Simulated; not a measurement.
# Hf2Br8, revPBE0: a self-consistent calculation at fixed positions

Program: an electronic-structure code (development build), plane waves with its own PAW datasets. The cell is a known structure type with other elements put in, then strained and with its atoms displaced. It was generated, and needn't be a real material.

## Input

Lengths are in Å, energies in eV and positions fractional. Keys for the starting density, mixing and convergence are left out.

```yaml
crystal:
  lattice:
    - [6.920857, -0.079058, -0.351818]
    - [-0.092179, 7.689587, 0.058]
    - [-2.539455, 0.071362, 6.528019]
  atoms:
    - { symbol: Hf, position: [0.50176, 0.337179, 0.257864] }
    - { symbol: Hf, position: [0.500792, 0.664692, 0.740111] }
    - { symbol: Br, position: [0.281121, 0.600306, 0.01712] }
    - { symbol: Br, position: [0.718572, 0.604674, 0.487288] }
    - { symbol: Br, position: [0.720186, 0.386813, 0.000699] }
    - { symbol: Br, position: [0.27517, 0.396427, 0.501343] }
    - { symbol: Br, position: [0.247016, 0.136478, 0.021945] }
    - { symbol: Br, position: [0.755502, 0.135441, 0.482237] }
    - { symbol: Br, position: [0.756111, 0.867346, 0.986662] }
    - { symbol: Br, position: [0.240852, 0.866257, 0.520162] }
kpoints:
  mp_grid: { grid: [2, 1, 2], shift: [0, 0, 0] }
magnetization:
  spin_polarized: false
scf:
  occupations: { method: fermi_dirac }
hamiltonian:
  pseudopotentials: { kind: paw }
  xc: revpbe0
basis:
  ecutwfc: 420
```

## Result

The hybrid ran on the mesh above. Its free energy and density were then corrected to a 3×3×3 mesh, by adding the change that a revPBE run showed between the two meshes.

- Free energy: -53772.8097 eV per cell, -5377.2810 eV per atom (its zero depends on the PAW datasets)
- Valence electrons: 108
- k-points at the start of the run: 4
- Spin: not polarised

Electrons near each atom are the smooth valence density's integral over a sphere (radii in Å: Hf 1.40, Br 1.40). The spheres may overlap, only waves up to 11 Å⁻¹ are summed, and the values aren't ionic charges.

| Atom | Electrons |
|---|---|
| Hf 1 | 23.88 |
| Hf 2 | 23.75 |
| Br 3 | 6.14 |
| Br 4 | 6.16 |
| Br 5 | 6.12 |
| Br 6 | 6.15 |
| Br 7 | 6.19 |
| Br 8 | 6.20 |
| Br 9 | 6.15 |
| Br 10 | 6.18 |

Long-wave Fourier components of the smooth valence density, as its integral over the cell times exp(-iG·r), in electrons:

| h k l | d, Å | Re | Im |
|---|---|---|---|
| 0 1 0 | 7.688 | -27.7 | -0.39 |
| 0 0 1 | 6.390 | -2.48 | -1.33 |
| 1 0 0 | 6.322 | -49.5 | 0.33 |
| 1 0 -1 | 5.847 | 2.04 | -0.20 |
| 0 1 1 | 4.946 | -36.7 | 0.28 |
| 1 -1 0 | 4.923 | 25.3 | 0.21 |
| 0 1 -1 | 4.883 | 39.3 | -1.48 |
| 1 1 0 | 4.844 | 25.7 | 0.15 |
| 1 -1 -1 | 4.715 | 37.8 | 0.12 |
| 1 1 -1 | 4.594 | -40.1 | 1.18 |
| 0 2 0 | 3.844 | -16.6 | 0.41 |
| 1 0 1 | 3.786 | 2.06 | 0.28 |
| 1 0 -2 | 3.482 | 40.0 | -0.68 |
| 2 0 -1 | 3.449 | -1.86 | -0.09 |

This state isn't known to be the ground state.
